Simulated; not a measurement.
# YBaFe2O5, PBE: a self-consistent calculation at fixed positions

Program: an electronic-structure code (development build), plane waves with its own PAW datasets. The cell is strained, with displaced atoms. It was generated, and needn't be a real material.

## Input

Lengths are in Å, energies in eV and positions fractional. Keys for the starting density, mixing and convergence are left out.

```yaml
crystal:
  lattice:
    - [3.883898, -0.006696, 0.014423]
    - [-0.006662, 3.981276, 0.018565]
    - [0.02774, 0.035888, 7.543794]
  atoms:
    - { symbol: "Y", position: [0.991992, 0.987533, 0.508524] }
    - { symbol: Ba, position: [0.956915, 0.069924, 0.996145] }
    - { symbol: Fe, position: [0.478308, 0.508235, 0.262705] }
    - { symbol: Fe, position: [0.475688, 0.539262, 0.715037] }
    - { symbol: O, position: [0.486699, 0.486922, 0.008931] }
    - { symbol: O, position: [0.488511, 0.01833, 0.326852] }
    - { symbol: O, position: [0.477903, 0.00811, 0.710531] }
    - { symbol: O, position: [0.98321, 0.5137, 0.33328] }
    - { symbol: O, position: [0.982597, 0.494246, 0.689363] }
kpoints:
  mp_grid: { grid: [5, 5, 3], shift: [0.0, 0.5, 0.5] }
magnetization:
  spin_polarized: false
scf:
  occupations: { method: fermi_dirac }
  lower_state_search: "off"
hamiltonian:
  pseudopotentials: { kind: paw }
  xc: pbe
basis:
  ecutwfc: 420
```

## Result

- Free energy: -21601.4687 eV per cell, -2400.1632 eV per atom (its zero depends on the PAW datasets)
- Energy extrapolated to zero smearing: -21601.2713 eV per cell
- Valence electrons: 83
- k-points at the start of the run: 38
- Spin: not polarised

Electrons near each atom are the smooth valence density's integral over a sphere (radii in Å: Y 1.40, Ba 1.40, Fe 1.40, O 0.95). The spheres may overlap, only waves up to 11 Å⁻¹ are summed, and the values aren't ionic charges.

| Atom | Electrons |
|---|---|
| Y 1 | 8.92 |
| Ba 2 | 7.43 |
| Fe 3 | 16.04 |
| Fe 4 | 16.13 |
| O 5 | 5.62 |
| O 6 | 5.64 |
| O 7 | 5.68 |
| O 8 | 5.65 |
| O 9 | 5.69 |

Long-wave Fourier components of the smooth valence density, as the integral over the cell of the density times exp(-iG·r), in electrons:

| h k l | d, Å | Re | Im |
|---|---|---|---|
| 0 0 1 | 7.543 | -9.08 | 0.91 |
| 0 1 0 | 3.981 | -19.0 | 1.12 |
| 1 0 0 | 3.884 | -18.8 | -2.40 |
| 0 0 2 | 3.772 | -20.9 | -1.76 |
| 0 1 1 | 3.535 | -4.69 | -1.94 |
| 0 1 -1 | 3.507 | -0.61 | -4.73 |
| 1 0 1 | 3.463 | -3.55 | 1.76 |
| 1 0 -1 | 3.443 | -4.33 | -0.03 |
| 1 -1 0 | 2.785 | 15.2 | 5.36 |
| 1 1 0 | 2.775 | 16.5 | -0.19 |
| 0 1 2 | 2.751 | 23.2 | -0.15 |
| 0 1 -2 | 2.725 | 21.1 | -7.27 |
| 1 0 2 | 2.716 | 23.5 | 5.88 |
| 1 0 -2 | 2.696 | 24.6 | 1.44 |

This state isn't known to be the ground state. Spin polarisation was switched off, and a magnetic state may lie much lower.
